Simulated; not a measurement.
# La2In4P4, PBE with spin-orbit coupling: a self-consistent calculation at fixed positions

Program: an electronic-structure code (development build), plane waves with its own PAW datasets. The cell is a known structure type with other elements put in, then strained and with its atoms displaced. It was generated, and needn't be a real material.

## Input

Lengths are in Å, energies in eV and positions fractional. Keys for the starting density, mixing and convergence are left out.

```yaml
crystal:
  lattice:
    - [3.988358, 0.211514, 0.036123]
    - [-1.811003, 3.271144, 0.019847]
    - [0.15567, 0.188637, 18.10539]
  atoms:
    - { symbol: La, position: [0.955363, 0.01283, 0.999917] }
    - { symbol: La, position: [0.980025, 0.013857, 0.5032] }
    - { symbol: In, position: [0.670637, 0.371265, 0.169313] }
    - { symbol: In, position: [0.322808, 0.631453, 0.673785] }
    - { symbol: In, position: [0.650304, 0.3536, 0.329012] }
    - { symbol: In, position: [0.311216, 0.693491, 0.837495] }
    - { symbol: P, position: [0.344577, 0.639398, 0.103681] }
    - { symbol: P, position: [0.676902, 0.338417, 0.60984] }
    - { symbol: P, position: [0.322047, 0.676086, 0.393934] }
    - { symbol: P, position: [0.656763, 0.299166, 0.890311] }
kpoints:
  mp_grid: { grid: [5, 5, 1], shift: [0.5, 0.0, 0.5] }
magnetization:
  noncollinear: true
  spin_orbit: true
scf:
  occupations: { method: fermi_dirac }
hamiltonian:
  pseudopotentials: { kind: paw_fr }
  xc: pbe
basis:
  ecutwfc: 420
```

## Result

- Free energy: -37936.8285 eV per cell, -3793.6828 eV per atom (its zero depends on the PAW datasets)
- Energy extrapolated to zero smearing: -37936.7557 eV per cell
- Valence electrons: 94
- k-points at the start of the run: 13
- Spin: spinor wavefunctions, with every site's spin moment under 0.01 μB

Electrons near each atom are the smooth valence density's integral over a sphere (radii in Å: La 1.40, In 1.40, P 1.39). The spheres may overlap, only waves up to 11 Å⁻¹ are summed, and the values aren't ionic charges.

| Atom | Electrons |
|---|---|
| La 1 | 8.33 |
| La 2 | 8.30 |
| In 3 | 11.60 |
| In 4 | 11.55 |
| In 5 | 11.56 |
| In 6 | 11.66 |
| P 7 | 4.75 |
| P 8 | 4.72 |
| P 9 | 4.68 |
| P 10 | 4.82 |

Long-wave Fourier components of the smooth valence density, as its integral over the cell times exp(-iG·r), in electrons:

| h k l | d, Å | Re | Im |
|---|---|---|---|
| 0 0 1 | 18.100 | 0.95 | 0.29 |
| 0 0 2 | 9.050 | -2.15 | 0.40 |
| 0 0 3 | 6.033 | 0.11 | 1.02 |
| 0 0 4 | 4.525 | -15.7 | 0.43 |
| 0 0 5 | 3.620 | -2.94 | -0.57 |
| 1 0 0 | 3.591 | -11.2 | 0.96 |
| 1 0 1 | 3.539 | 20.8 | 2.48 |
| 1 0 -1 | 3.505 | -21.0 | -1.44 |
| 1 0 2 | 3.367 | 18.3 | 1.32 |
| 0 1 0 | 3.362 | -14.2 | 0.13 |
| 0 1 1 | 3.317 | -17.2 | 3.45 |
| 1 0 -2 | 3.309 | 14.7 | 2.56 |
| 0 1 -1 | 3.293 | 18.7 | -1.27 |
| 1 -1 0 | 3.270 | -9.50 | 0.46 |

This state isn't known to be the ground state.
